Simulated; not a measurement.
# P16Ba12, r2SCAN: a self-consistent calculation at fixed positions

Program: an electronic-structure code (development build), plane waves with its own PAW datasets. The cell is strained, with displaced atoms. It was generated, and needn't be a real material.

## Input

Lengths are in Å, energies in eV and positions fractional. Keys for the starting density, mixing and convergence are left out.

```yaml
crystal:
  lattice:
    - [-7.481503, 0.122132, 3.205736]
    - [7.408988, 0.160082, 9.442097]
    - [-0.081464, 9.452713, 3.371163]
  atoms:
    - { symbol: P, position: [0.503187, 0.218295, 0.856028] }
    - { symbol: P, position: [0.007311, 0.717012, 0.863004] }
    - { symbol: P, position: [0.987501, 0.301657, 0.155284] }
    - { symbol: P, position: [0.505335, 0.821404, 0.144328] }
    - { symbol: P, position: [0.19548, 0.98208, 0.369868] }
    - { symbol: P, position: [0.686772, 0.49048, 0.358172] }
    - { symbol: P, position: [0.079617, 0.281606, 0.656645] }
    - { symbol: P, position: [0.585459, 0.782547, 0.63983] }
    - { symbol: P, position: [0.270762, 0.417135, 0.997756] }
    - { symbol: P, position: [0.758701, 0.926143, 0.999404] }
    - { symbol: P, position: [0.496876, 0.34582, 0.985167] }
    - { symbol: P, position: [0.997786, 0.839707, 0.997645] }
    - { symbol: P, position: [0.105427, 0.456786, 0.492244] }
    - { symbol: P, position: [0.615631, 0.955391, 0.516497] }
    - { symbol: P, position: [0.380551, 0.038281, 0.487107] }
    - { symbol: P, position: [0.907497, 0.558974, 0.47189] }
    - { symbol: Ba, position: [0.584843, 0.08231, 0.15321] }
    - { symbol: Ba, position: [0.105445, 0.589161, 0.153978] }
    - { symbol: Ba, position: [0.887333, 0.428325, 0.848362] }
    - { symbol: Ba, position: [0.425177, 0.915488, 0.846695] }
    - { symbol: Ba, position: [0.443201, 0.462768, 0.681084] }
    - { symbol: Ba, position: [0.948391, 0.954299, 0.666831] }
    - { symbol: Ba, position: [0.315497, 0.302622, 0.321979] }
    - { symbol: Ba, position: [0.797148, 0.79466, 0.329888] }
    - { symbol: Ba, position: [0.111839, 0.130359, 0.97744] }
    - { symbol: Ba, position: [0.62913, 0.629214, 0.9991] }
    - { symbol: Ba, position: [0.749955, 0.249569, 0.493473] }
    - { symbol: Ba, position: [0.270175, 0.763627, 0.497181] }
kpoints:
  mp_grid: { grid: [3, 2, 2], shift: [0.0, 0.0, 0.5] }
magnetization:
  spin_polarized: false
scf:
  occupations: { method: gaussian, width: 0.0103 }
  lower_state_search: "off"
hamiltonian:
  pseudopotentials: { kind: paw }
  xc: r2scan
basis:
  ecutwfc: 500
```

## Result

- Free energy: -83750.8841 eV per cell, -2991.1030 eV per atom (its zero depends on the PAW datasets)
- Energy extrapolated to zero smearing: -83750.8841 eV per cell
- Valence electrons: 200
- k-points at the start of the run: 6
- Spin: not polarised

Electrons near each atom are the smooth valence density's integral over a sphere (radii in Å: P 1.39, Ba 1.40). The spheres may overlap, only waves up to 11 Å⁻¹ are summed, and the values aren't ionic charges.

| Atom | Electrons |
|---|---|
| P 1 | 4.53 |
| P 2 | 4.55 |
| P 3 | 4.37 |
| P 4 | 4.63 |
| P 5 | 4.66 |
| P 6 | 4.42 |
| P 7 | 4.49 |
| P 8 | 4.76 |
| P 9 | 4.61 |
| P 10 | 4.66 |
| P 11 | 4.73 |
| P 12 | 4.55 |
| P 13 | 4.63 |
| P 14 | 4.81 |
| P 15 | 4.68 |
| P 16 | 4.54 |
| Ba 17 | 7.39 |
| Ba 18 | 7.37 |
| Ba 19 | 7.35 |
| Ba 20 | 7.37 |
| Ba 21 | 7.38 |
| Ba 22 | 7.38 |
| Ba 23 | 7.34 |
| Ba 24 | 7.36 |
| Ba 25 | 7.38 |
| Ba 26 | 7.38 |
| Ba 27 | 7.36 |
| Ba 28 | 7.42 |

Long-wave Fourier components of the smooth valence density, as the integral over the cell of the density times exp(-iG·r), in electrons:

| h k l | d, Å | Re | Im |
|---|---|---|---|
| 0 1 0 | 10.965 | 0.72 | 1.97 |
| 0 0 1 | 9.374 | 3.60 | 0.41 |
| 0 1 1 | 8.654 | -1.07 | -0.19 |
| 1 0 0 | 7.635 | -2.70 | 1.60 |
| 1 -1 0 | 7.463 | -0.30 | 0.68 |
| 1 0 1 | 6.771 | -0.49 | 1.14 |
| 0 1 -1 | 6.197 | -2.02 | -2.13 |
| 1 -1 1 | 5.877 | 9.86 | 3.94 |
| 1 -1 -1 | 5.801 | 11.0 | -4.04 |
| 1 1 1 | 5.653 | 0.84 | 16.5 |
| 0 2 1 | 5.594 | -12.5 | -1.48 |
| 1 1 0 | 5.506 | -16.7 | 2.71 |
| 0 2 0 | 5.482 | 1.92 | 20.9 |
| 1 0 -1 | 5.326 | -0.17 | 1.06 |

This state isn't known to be the ground state.
